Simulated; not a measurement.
# W2Cd2O8Ru, r2SCAN: a self-consistent calculation at fixed positions

Program: an electronic-structure code (development build), plane waves with its own PAW datasets. The cell is a crystal's, with a point defect. It was generated, and needn't be a real material.

## Input

Lengths are in Å, energies in eV and positions fractional. Keys for the starting density, mixing and convergence are left out.

```yaml
crystal:
  lattice:
    - [5.201153, 0.060065, 0.025057]
    - [0.073361, 6.35137, -0.101751]
    - [-0.003314, -0.087158, 5.201696]
  atoms:
    - { symbol: W, position: [0.979904, 0.813204, 0.259294], spin: 1.0 }
    - { symbol: W, position: [0.015999, 0.189565, 0.779804], spin: 1.0 }
    - { symbol: Cd, position: [0.505775, 0.690552, 0.725549] }
    - { symbol: Cd, position: [0.524781, 0.31651, 0.233017] }
    - { symbol: O, position: [0.278621, 0.630947, 0.430709] }
    - { symbol: O, position: [0.755205, 0.646561, 0.101994] }
    - { symbol: O, position: [0.752559, 0.375022, 0.588549] }
    - { symbol: O, position: [0.253837, 0.398482, 0.93547] }
    - { symbol: O, position: [0.73736, 0.915439, 0.564971] }
    - { symbol: O, position: [0.212975, 0.89663, 0.948147] }
    - { symbol: O, position: [0.241532, 0.10646, 0.434594] }
    - { symbol: O, position: [0.801902, 0.090736, 0.055302] }
    - { symbol: Ru, position: [0.506704, 0.071341, 0.906837], spin: -2.0 }
kpoints:
  mp_grid: { grid: [4, 3, 4], shift: [0.0, 0.5, 0.0] }
magnetization:
  spin_polarized: true
scf:
  occupations: { method: fermi_dirac }
hamiltonian:
  pseudopotentials: { kind: paw }
  xc: r2scan
basis:
  ecutwfc: 500
```

## Result

- Free energy: -47760.9379 eV per cell, -3673.9183 eV per atom (its zero depends on the PAW datasets)
- Energy extrapolated to zero smearing: -47760.8743 eV per cell
- Valence electrons: 132
- k-points at the start of the run: 26
- Spin: collinear
- Total spin moment of the cell: about -2.0 μB

Electrons near each atom are the smooth valence density's integral over a sphere (radii in Å: W 1.40, Cd 1.40, O 0.95, Ru 1.40). The spheres may overlap, only waves up to 11 Å⁻¹ are summed, and the values aren't ionic charges. The spin moments are the program's own, from other spheres that don't overlap.

| Atom | Electrons | Spin moment, μB |
|---|---|---|
| W 1 | 12.50 | 0.14 |
| W 2 | 12.45 | 0.17 |
| Cd 3 | 19.00 | -0.01 |
| Cd 4 | 19.00 | -0.03 |
| O 5 | 5.63 | 0.00 |
| O 6 | 5.74 | -0.04 |
| O 7 | 5.60 | -0.04 |
| O 8 | 5.63 | -0.10 |
| O 9 | 5.66 | -0.06 |
| O 10 | 5.76 | -0.09 |
| O 11 | 5.56 | -0.05 |
| O 12 | 6.00 | -0.09 |
| Ru 13 | 16.09 | -1.17 |

Long-wave Fourier components of the smooth valence density, as its integral over the cell times exp(-iG·r), in electrons:

| h k l | d, Å | Re | Im |
|---|---|---|---|
| 0 1 0 | 6.348 | 10.3 | -4.90 |
| 1 0 0 | 5.200 | -23.9 | 3.86 |
| 0 0 1 | 5.200 | 11.4 | 6.41 |
| 0 1 -1 | 4.089 | 15.7 | -15.3 |
| 1 1 0 | 4.069 | 11.0 | 4.21 |
| 1 -1 0 | 3.978 | 10.8 | -2.78 |
| 0 1 1 | 3.959 | 3.44 | -3.00 |
| 1 0 1 | 3.686 | -1.33 | -6.69 |
| 1 0 -1 | 3.668 | -6.85 | 6.21 |
| 1 1 -1 | 3.232 | -42.7 | 14.1 |
| 1 -1 1 | 3.197 | -41.4 | -11.0 |
| 1 1 1 | 3.178 | 27.9 | 0.74 |
| 0 2 0 | 3.174 | -17.9 | -7.11 |
| 1 -1 -1 | 3.123 | 32.2 | 0.52 |

This state isn't known to be the ground state.
